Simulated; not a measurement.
# Br4Si2H8C2, PBE: a self-consistent calculation at fixed positions

Program: an electronic-structure code (development build), plane waves with its own PAW datasets. The cell is a known structure type with other elements put in, then strained and with its atoms displaced. It was generated, and needn't be a real material.

## Input

Lengths are in Å, energies in eV and positions fractional. Keys for the starting density, mixing and convergence are left out.

```yaml
crystal:
  lattice:
    - [6.242804, -0.004509, -0.106211]
    - [-3.01585, 5.922931, 0.074765]
    - [-1.043036, -2.696483, 7.862518]
  atoms:
    - { symbol: Br, position: [0.974981, 0.8562, 0.171595] }
    - { symbol: Br, position: [0.057137, 0.183388, 0.855134] }
    - { symbol: Br, position: [0.457512, 0.673179, 0.344204] }
    - { symbol: Br, position: [0.501438, 0.298909, 0.657661] }
    - { symbol: Si, position: [0.787627, 0.645988, 0.309941] }
    - { symbol: Si, position: [0.217519, 0.360518, 0.695184] }
    - { symbol: H, position: [0.972468, 0.7561, 0.481447] }
    - { symbol: H, position: [0.078888, 0.32158, 0.535326] }
    - { symbol: C, position: [0.686153, 0.319818, 0.18075] }
    - { symbol: C, position: [0.315714, 0.708334, 0.815158] }
    - { symbol: H, position: [0.530479, 0.230755, 0.0605] }
    - { symbol: H, position: [0.43507, 0.742513, 0.949791] }
    - { symbol: H, position: [0.598673, 0.219114, 0.27252] }
    - { symbol: H, position: [0.407992, 0.785435, 0.722719] }
    - { symbol: H, position: [0.851701, 0.284159, 0.15588] }
    - { symbol: H, position: [0.154563, 0.721253, 0.827014] }
kpoints:
  mp_grid: { grid: [4, 3, 3], shift: [0.0, 0.0, 0.0] }
magnetization:
  spin_polarized: false
scf:
  occupations: { method: tetrahedron }
  lower_state_search: "off"
hamiltonian:
  pseudopotentials: { kind: paw }
  xc: pbe
basis:
  ecutwfc: 420
```

## Result

- Free energy: -13037.4837 eV per cell, -814.8427 eV per atom (its zero depends on the PAW datasets)
- Valence electrons: 52
- k-points at the start of the run: 19
- Spin: not polarised

Electrons near each atom are the smooth valence density's integral over a sphere (radii in Å: Br 1.40, Si 1.40, H 0.66, C 1.06). The spheres may overlap, only waves up to 11 Å⁻¹ are summed, and the values aren't ionic charges.

| Atom | Electrons |
|---|---|
| Br 1 | 6.27 |
| Br 2 | 6.29 |
| Br 3 | 6.16 |
| Br 4 | 6.29 |
| Si 5 | 4.18 |
| Si 6 | 4.49 |
| H 7 | 0.72 |
| H 8 | 0.79 |
| C 9 | 4.26 |
| C 10 | 4.33 |
| H 11 | 0.83 |
| H 12 | 0.77 |
| H 13 | 0.79 |
| H 14 | 0.84 |
| H 15 | 0.74 |
| H 16 | 0.90 |

Long-wave Fourier components of the smooth valence density, as its integral over the cell times exp(-iG·r), in electrons:

| h k l | d, Å | Re | Im |
|---|---|---|---|
| 0 0 1 | 7.854 | 1.20 | -0.33 |
| 0 1 0 | 5.607 | -4.59 | -0.66 |
| 1 -1 0 | 5.481 | 5.53 | -0.03 |
| 0 1 -1 | 5.470 | -4.79 | -0.86 |
| 1 0 0 | 5.345 | -2.22 | -2.86 |
| 1 0 -1 | 5.127 | -6.50 | 1.05 |
| 1 -1 1 | 4.562 | -8.39 | -0.26 |
| 1 -1 -1 | 4.431 | 4.41 | 0.78 |
| 0 1 1 | 3.996 | 11.1 | -0.98 |
| 1 0 1 | 3.941 | 16.7 | -0.46 |
| 0 0 2 | 3.927 | -12.8 | 0.29 |
| 0 1 -2 | 3.850 | 10.6 | -0.24 |
| 1 0 -2 | 3.688 | -3.55 | -0.08 |
| 1 1 -1 | 3.356 | 2.75 | 0.86 |

This state isn't known to be the ground state.
